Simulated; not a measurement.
# Cr7Br, PBE +U: a self-consistent calculation at fixed positions

Program: an electronic-structure code (development build), plane waves with its own PAW datasets. The cell is a crystal's, with a point defect. It was generated, and needn't be a real material.

## Input

Lengths are in Å, energies in eV and positions fractional. Keys for the starting density, mixing and convergence are left out.

```yaml
crystal:
  lattice:
    - [-2.040628, 4.075179, 2.030536]
    - [4.122617, -0.005205, 4.112843]
    - [4.115048, 4.090892, 0.002364]
  atoms:
    - { symbol: Cr, position: [0.030757, 0.982622, 0.001531], spin: 3.0 }
    - { symbol: Cr, position: [0.017337, 0.023447, 0.478671], spin: -3.0 }
    - { symbol: Cr, position: [0.952663, 0.455488, 0.066819], spin: 3.0 }
    - { symbol: Cr, position: [0.971217, 0.45664, 0.54743], spin: -3.0 }
    - { symbol: Br, position: [0.518666, 0.760496, 0.98412] }
    - { symbol: Cr, position: [0.507648, 0.75061, 0.496253], spin: 3.0 }
    - { symbol: Cr, position: [0.482752, 0.252491, 0.00295], spin: -3.0 }
    - { symbol: Cr, position: [0.497556, 0.282041, 0.492698], spin: 3.0 }
kpoints:
  mp_grid: { grid: [4, 4, 4], shift: [0.5, 0.0, 0.5] }
magnetization:
  spin_polarized: true
scf:
  occupations: { method: gaussian, width: 0.0106 }
  lower_state_search: "off"
hamiltonian:
  pseudopotentials: { kind: paw }
  xc: pbe
  hubbard:
    projectors: all-electron-ortho-atomic
    sites: [{ species: Cr, l: d, u_eff: 3.38 }]
total_charge: 2
basis:
  ecutwfc: 420
```

## Result

- Free energy: -26436.5196 eV per cell, -3304.5649 eV per atom (its zero depends on the PAW datasets)
- Energy extrapolated to zero smearing: -26436.5196 eV per cell
- Valence electrons: 103
- k-points at the start of the run: 32
- Spin: collinear
- Total spin moment of the cell: about 4.9 μB

Electrons near each atom are the smooth valence density's integral over a sphere (radii in Å: Cr 1.40, Br 1.40). The spheres may overlap, only waves up to 11 Å⁻¹ are summed, and the values aren't ionic charges. The spin moments are the program's own, from other spheres that don't overlap.

| Atom | Electrons | Spin moment, μB |
|---|---|---|
| Cr 1 | 12.95 | 4.00 |
| Cr 2 | 13.00 | -3.77 |
| Cr 3 | 13.02 | 3.84 |
| Cr 4 | 12.99 | -3.91 |
| Br 5 | 6.02 | -0.03 |
| Cr 6 | 12.90 | 3.98 |
| Cr 7 | 12.99 | -3.90 |
| Cr 8 | 13.05 | 3.85 |

Long-wave Fourier components of the smooth valence density, as its integral over the cell times exp(-iG·r), in electrons:

| h k l | d, Å | Re | Im |
|---|---|---|---|
| 0 1 1 | 4.962 | 1.56 | -4.40 |
| 0 1 0 | 4.958 | -1.48 | -13.7 |
| 0 0 1 | 4.734 | -7.31 | -3.58 |
| 1 0 0 | 4.706 | 6.01 | 1.68 |
| 1 0 1 | 4.084 | 6.63 | -3.14 |
| 1 -1 0 | 3.761 | 3.86 | -8.41 |
| 1 1 1 | 3.751 | -2.28 | 7.14 |
| 1 -1 -1 | 3.155 | -0.12 | -10.7 |
| 1 1 0 | 3.147 | 2.05 | -6.43 |
| 0 2 1 | 2.912 | 6.18 | -0.11 |
| 1 0 -1 | 2.892 | 5.56 | 0.81 |
| 0 1 2 | 2.776 | -0.43 | 3.03 |
| 0 1 -1 | 2.774 | 3.39 | -4.19 |
| 1 -1 1 | 2.772 | -1.92 | -10.8 |

This state isn't known to be the ground state.
